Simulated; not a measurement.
# OSH2, a composed functional: a self-consistent calculation at fixed positions

Program: an electronic-structure code (development build), plane waves with its own PAW datasets. The system is an isolated atom, molecule or cluster in a periodic box.

## Input

Lengths are in Å, energies in eV and positions fractional. Keys for the starting density, mixing and convergence are left out.

```yaml
crystal:
  lattice:
    - [13.027579, 0.0, 0.0]
    - [0.0, 13.407947, 0.0]
    - [0.0, 0.0, 13.797069]
  atoms:
    - { symbol: O, position: [0.474461663, 0.540413495, 0.431795263] }
    - { symbol: S, position: [0.457299783, 0.506120836, 0.554929718] }
    - { symbol: H, position: [0.542651902, 0.555673288, 0.432788986] }
    - { symbol: H, position: [0.542700217, 0.444326712, 0.568204737] }
kpoints:
  mp_grid: { grid: [1, 1, 1], shift: [0, 0, 0] }
magnetization:
  spin_polarized: false
scf:
  occupations: { method: methfessel_paxton, width: 0.0157 }
hamiltonian:
  pseudopotentials: { kind: paw }
  xc:
    exchange: pbe
    correlation: pbe
    exx: { coeff: 0.236, omega: 0.12 }
basis:
  ecutwfc: 420
```

## Result

- Free energy: -1500.0063 eV per cell, -375.0016 eV per atom (its zero depends on the PAW datasets)
- Valence electrons: 14
- k-points at the start of the run: 1
- Spin: not polarised

Electrons near each atom are the smooth valence density's integral over a sphere (radii in Å: O 0.95, S 1.32, H 0.66). The spheres may overlap, only waves up to 11 Å⁻¹ are summed, and the values aren't ionic charges.

| Atom | Electrons |
|---|---|
| O 1 | 5.87 |
| S 2 | 5.55 |
| H 3 | 1.22 |
| H 4 | 0.72 |

Long-wave Fourier components of the smooth valence density, as its integral over the cell times exp(-iG·r), in electrons:

| h k l | d, Å | Re | Im |
|---|---|---|---|
| 0 0 1 | 13.797 | -12.6 | -0.55 |
| 0 1 0 | 13.408 | -13.3 | 1.73 |
| 1 0 0 | 13.028 | -13.2 | -2.12 |
| 0 1 1 | 9.616 | 12.7 | -1.02 |
| 0 1 -1 | 9.616 | 11.1 | -2.05 |
| 1 0 1 | 9.472 | 11.9 | 2.54 |
| 1 0 -1 | 9.472 | 11.8 | 1.28 |
| 1 1 0 | 9.344 | 12.8 | 0.35 |
| 1 -1 0 | 9.344 | 12.2 | 3.70 |
| 1 1 1 | 7.736 | -12.3 | -0.97 |
| 1 1 -1 | 7.736 | -10.7 | 0.30 |
| 1 -1 1 | 7.736 | -10.3 | -3.86 |
| 1 -1 -1 | 7.736 | -11.7 | -2.76 |
| 0 0 2 | 6.899 | 8.76 | 1.04 |

This state isn't known to be the ground state.
